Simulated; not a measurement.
# Re2Ga2GeSi, PBEsol: a self-consistent calculation at fixed positions

Program: an electronic-structure code (development build), plane waves with its own PAW datasets. The cell is a crystal's, with a point defect. It was generated, and needn't be a real material.

## Input

Lengths are in Å, energies in eV and positions fractional. Keys for the starting density, mixing and convergence are left out.

```yaml
crystal:
  lattice:
    - [3.108201, -0.047194, 0.109805]
    - [-0.047194, 3.226903, 0.067494]
    - [0.276866, 0.170182, 8.254789]
  atoms:
    - { symbol: Re, position: [0.735747, 0.772645, 0.728335] }
    - { symbol: Re, position: [0.204039, 0.239698, 0.242652] }
    - { symbol: Ga, position: [0.244094, 0.234193, 0.925174] }
    - { symbol: Ga, position: [0.758224, 0.711037, 0.068337] }
    - { symbol: Ge, position: [0.741781, 0.752388, 0.42858] }
    - { symbol: Si, position: [0.202401, 0.284349, 0.603116] }
kpoints:
  mp_grid: { grid: [6, 6, 3], shift: [0.0, 0.5, 0.5] }
magnetization:
  spin_polarized: false
scf:
  occupations: { method: fermi_dirac }
  lower_state_search: "off"
hamiltonian:
  pseudopotentials: { kind: paw }
  xc: pbesol
basis:
  ecutwfc: 420
```

## Result

- Free energy: -33835.9134 eV per cell, -5639.3189 eV per atom (its zero depends on the PAW datasets)
- Energy extrapolated to zero smearing: -33835.9001 eV per cell
- Valence electrons: 74
- k-points at the start of the run: 54
- Spin: not polarised

Electrons near each atom are the smooth valence density's integral over a sphere (radii in Å: Re 1.40, Ga 1.40, Ge 1.40, Si 1.40). The spheres may overlap, only waves up to 11 Å⁻¹ are summed, and the values aren't ionic charges.

| Atom | Electrons |
|---|---|
| Re 1 | 14.06 |
| Re 2 | 13.76 |
| Ga 3 | 12.57 |
| Ga 4 | 12.66 |
| Ge 5 | 13.42 |
| Si 6 | 4.11 |

Long-wave Fourier components of the smooth valence density, as its integral over the cell times exp(-iG·r), in electrons:

| h k l | d, Å | Re | Im |
|---|---|---|---|
| 0 0 1 | 8.234 | 6.27 | -3.35 |
| 0 0 2 | 4.117 | -0.49 | 3.38 |
| 0 1 0 | 3.224 | 0.38 | 8.52 |
| 1 0 0 | 3.102 | 2.41 | 9.08 |
| 0 1 1 | 3.047 | -5.23 | -7.72 |
| 1 0 1 | 2.972 | -2.18 | -11.9 |
| 0 1 -1 | 2.959 | 2.34 | -11.1 |
| 1 0 -1 | 2.838 | 3.94 | -6.44 |
| 0 0 3 | 2.745 | 4.06 | -7.43 |
| 0 1 2 | 2.593 | 4.34 | 8.14 |
| 1 0 2 | 2.565 | 5.63 | 5.12 |
| 0 1 -2 | 2.487 | -8.49 | 3.77 |
| 1 0 -2 | 2.398 | -7.60 | 6.13 |
| 1 -1 0 | 2.272 | 34.2 | 0.56 |

This state isn't known to be the ground state.
